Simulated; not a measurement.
# F8Zn2Sr2Pd, a composed functional: a self-consistent calculation at fixed positions

Program: an electronic-structure code (development build), plane waves with its own PAW datasets. The cell is a crystal's, with a point defect. It was generated, and needn't be a real material.

## Input

Lengths are in Å, energies in eV and positions fractional. Keys for the starting density, mixing and convergence are left out.

```yaml
crystal:
  lattice:
    - [0.023791, 5.743047, -0.164387]
    - [5.907891, 0.023791, -0.154225]
    - [3.130838, 3.059287, -6.086252]
  atoms:
    - { symbol: F, position: [0.234189, 0.330955, 0.836405] }
    - { symbol: F, position: [0.067985, 0.190256, 0.332158] }
    - { symbol: F, position: [0.942889, 0.848748, 0.830357] }
    - { symbol: F, position: [0.594385, 0.480456, 0.329677] }
    - { symbol: F, position: [0.521031, 0.927031, 0.663552] }
    - { symbol: F, position: [0.67883, 0.062778, 0.168765] }
    - { symbol: F, position: [0.806179, 0.400469, 0.666681] }
    - { symbol: F, position: [0.163366, 0.778886, 0.164032] }
    - { symbol: Zn, position: [0.006327, 0.998851, 0.000265] }
    - { symbol: Zn, position: [0.751987, 0.25482, 0.499027] }
    - { symbol: Sr, position: [0.504234, 0.502484, 0.000893] }
    - { symbol: Sr, position: [0.252288, 0.754749, 0.498551] }
    - { symbol: Pd, position: [0.877838, 0.165874, 0.224726] }
kpoints:
  mp_grid: { grid: [4, 4, 3], shift: [0.5, 0.0, 0.0] }
magnetization:
  spin_polarized: false
scf:
  occupations: { method: fermi_dirac, width: 0.0716 }
  lower_state_search: "off"
hamiltonian:
  pseudopotentials: { kind: paw }
  xc: { exchange: r2scan, correlation: pbe }
basis:
  ecutwfc: 500
```

## Result

- Free energy: -27228.2964 eV per cell, -2094.4843 eV per atom (its zero depends on the PAW datasets)
- Energy extrapolated to zero smearing: -27228.2964 eV per cell
- Valence electrons: 118
- k-points at the start of the run: 24
- Spin: not polarised

Electrons near each atom are the smooth valence density's integral over a sphere (radii in Å: F 0.96, Zn 1.40, Sr 1.40, Pd 1.40). The spheres may overlap, only waves up to 11 Å⁻¹ are summed, and the values aren't ionic charges.

| Atom | Electrons |
|---|---|
| F 1 | 6.77 |
| F 2 | 7.09 |
| F 3 | 6.74 |
| F 4 | 6.76 |
| F 5 | 6.76 |
| F 6 | 7.21 |
| F 7 | 6.75 |
| F 8 | 6.76 |
| Zn 9 | 12.19 |
| Zn 10 | 12.34 |
| Sr 11 | 7.91 |
| Sr 12 | 7.90 |
| Pd 13 | 20.07 |

Long-wave Fourier components of the smooth valence density, as its integral over the cell times exp(-iG·r), in electrons:

| h k l | d, Å | Re | Im |
|---|---|---|---|
| 0 0 1 | 5.913 | 2.63 | -16.0 |
| 0 1 1 | 5.397 | -5.13 | -2.64 |
| 1 0 1 | 5.282 | 19.9 | -17.5 |
| 0 1 0 | 5.171 | 15.0 | -20.4 |
| 1 0 0 | 5.047 | 17.8 | 17.6 |
| 1 1 1 | 4.125 | -2.35 | -13.9 |
| 1 -1 0 | 4.101 | -3.56 | 13.2 |
| 1 1 2 | 3.516 | 14.5 | -1.97 |
| 1 -1 1 | 3.377 | 41.3 | 4.59 |
| 1 -1 -1 | 3.363 | 16.5 | -1.50 |
| 0 1 2 | 3.362 | 0.42 | -1.82 |
| 1 0 2 | 3.340 | 4.11 | -1.79 |
| 1 1 0 | 3.264 | 41.8 | -4.58 |
| 0 1 -1 | 3.200 | 21.1 | 14.4 |

This state isn't known to be the ground state.
